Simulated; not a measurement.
# O2CaCr, PBE: a self-consistent calculation at fixed positions

Program: an electronic-structure code (development build), plane waves with its own PAW datasets. The cell is a known structure type with other elements put in, at an estimated volume. It was generated, and needn't be a real material.

## Input

Lengths are in Å, energies in eV and positions fractional. Keys for the starting density, mixing and convergence are left out.

```yaml
crystal:
  lattice:
    - [3.17410434, 0.0, 0.0]
    - [-1.58705217, 2.748855, 0.0]
    - [0.0, -1.83256605, 5.26322549]
  atoms:
    - { symbol: O, position: [0.2416, 0.4832, 0.7248] }
    - { symbol: O, position: [0.7584, 0.5168, 0.2752] }
    - { symbol: Ca, position: [0.0, 0.0, 0.0] }
    - { symbol: Cr, position: [0.5, 0.0, 0.5] }
kpoints:
  mp_grid: { grid: [7, 7, 4], shift: [0.0, 0.0, 0.0] }
magnetization:
  spin_polarized: false
scf:
  occupations: { method: gaussian, width: 0.0615 }
  lower_state_search: "off"
hamiltonian:
  pseudopotentials: { kind: paw }
  xc: pbe
basis:
  ecutwfc: 420
```

## Result

- Free energy: -6331.4885 eV per cell, -1582.8721 eV per atom (its zero depends on the PAW datasets)
- Energy extrapolated to zero smearing: -6331.4839 eV per cell
- Valence electrons: 36
- k-points at the start of the run: 60
- Spin: not polarised

Electrons near each atom are the smooth valence density's integral over a sphere (radii in Å: O 0.95, Ca 1.40, Cr 1.40). The spheres may overlap, only waves up to 11 Å⁻¹ are summed, and the values aren't ionic charges.

| Atom | Electrons |
|---|---|
| O 1 | 5.67 |
| O 2 | 5.67 |
| Ca 3 | 8.83 |
| Cr 4 | 13.34 |

Long-wave Fourier components of the smooth valence density, as its integral over the cell times exp(-iG·r), in electrons:

| h k l | d, Å | Re | Im |
|---|---|---|---|
| 0 0 1 | 5.263 | -5.79 | 0.00 |
| 0 1 -1 | 2.708 | -3.12 | 0.00 |
| 1 0 0 | 2.708 | -3.12 | 0.00 |
| 1 -1 0 | 2.708 | -3.12 | 0.00 |
| 0 0 2 | 2.632 | 5.72 | 0.00 |
| 0 1 0 | 2.596 | 5.42 | 0.00 |
| 1 0 -1 | 2.596 | 5.42 | 0.00 |
| 1 -1 1 | 2.596 | 5.42 | 0.00 |
| 1 0 1 | 2.256 | 18.6 | 0.00 |
| 1 -1 -1 | 2.256 | 18.6 | 0.00 |
| 0 1 -2 | 2.256 | 18.6 | 0.00 |
| 0 1 1 | 2.073 | -1.54 | 0.00 |
| 1 0 -2 | 2.073 | -1.54 | 0.00 |
| 1 -1 2 | 2.073 | -1.54 | 0.00 |

This state isn't known to be the ground state.
